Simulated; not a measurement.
# As2Mg2K2, a composed functional: a self-consistent calculation at fixed positions

Program: an electronic-structure code (development build), plane waves with its own PAW datasets. The cell is a known structure type with other elements put in, at an estimated volume. It was generated, and needn't be a real material.

## Input

Lengths are in Å, energies in eV and positions fractional. Keys for the starting density, mixing and convergence are left out.

```yaml
crystal:
  lattice:
    - [4.843844, 0.0, 0.0]
    - [0.0, 4.843844, 0.0]
    - [0.0, 0.0, 7.81902]
  atoms:
    - { symbol: As, position: [0.25, 0.25, 0.21441] }
    - { symbol: As, position: [0.75, 0.75, 0.78559] }
    - { symbol: Mg, position: [0.75, 0.25, 0.0] }
    - { symbol: Mg, position: [0.25, 0.75, 0.0] }
    - { symbol: K, position: [0.25, 0.25, 0.63048] }
    - { symbol: K, position: [0.75, 0.75, 0.36952] }
kpoints:
  mp_grid: { grid: [2, 2, 2], shift: [0, 0, 0] }
magnetization:
  spin_polarized: false
scf:
  occupations: { method: gaussian, width: 0.034 }
hamiltonian:
  pseudopotentials: { kind: paw }
  xc: { exchange: pbesol, correlation: pbesol, exx: { coeff: 0.119 } }
basis:
  ecutwfc: 420
```

## Result

The hybrid ran on the mesh above. Its free energy and density were then corrected to a 4×4×3 mesh, by adding the change that a PBEsol run showed between the two meshes.

- Free energy: -16509.2510 eV per cell, -2751.5418 eV per atom (its zero depends on the PAW datasets)
- Valence electrons: 68
- k-points at the start of the run: 6
- Spin: not polarised

Electrons near each atom are the smooth valence density's integral over a sphere (radii in Å: As 1.40, Mg 1.40, K 1.40). The spheres may overlap, only waves up to 11 Å⁻¹ are summed, and the values aren't ionic charges.

| Atom | Electrons |
|---|---|
| As 1 | 13.94 |
| As 2 | 13.94 |
| Mg 3 | 8.72 |
| Mg 4 | 8.72 |
| K 5 | 7.84 |
| K 6 | 7.84 |

Long-wave Fourier components of the smooth valence density, as its integral over the cell times exp(-iG·r), in electrons:

| h k l | d, Å | Re | Im |
|---|---|---|---|
| 0 0 1 | 7.819 | 13.9 | 0.00 |
| 0 1 1 | 4.118 | -14.3 | 0.00 |
| 0 1 -1 | 4.118 | 14.3 | 0.00 |
| 1 0 1 | 4.118 | -14.3 | 0.00 |
| 1 0 -1 | 4.118 | 14.3 | 0.00 |
| 0 0 2 | 3.909 | -6.53 | 0.00 |
| 1 1 0 | 3.425 | -18.3 | 0.00 |
| 1 -1 0 | 3.425 | 18.3 | 0.00 |
| 1 1 1 | 3.137 | 16.9 | 0.00 |
| 1 1 -1 | 3.137 | 16.9 | 0.00 |
| 1 -1 1 | 3.137 | -16.9 | 0.00 |
| 1 -1 -1 | 3.137 | -16.9 | 0.00 |
| 0 1 2 | 3.042 | -19.0 | 0.00 |
| 0 1 -2 | 3.042 | 19.0 | 0.00 |

This state isn't known to be the ground state.
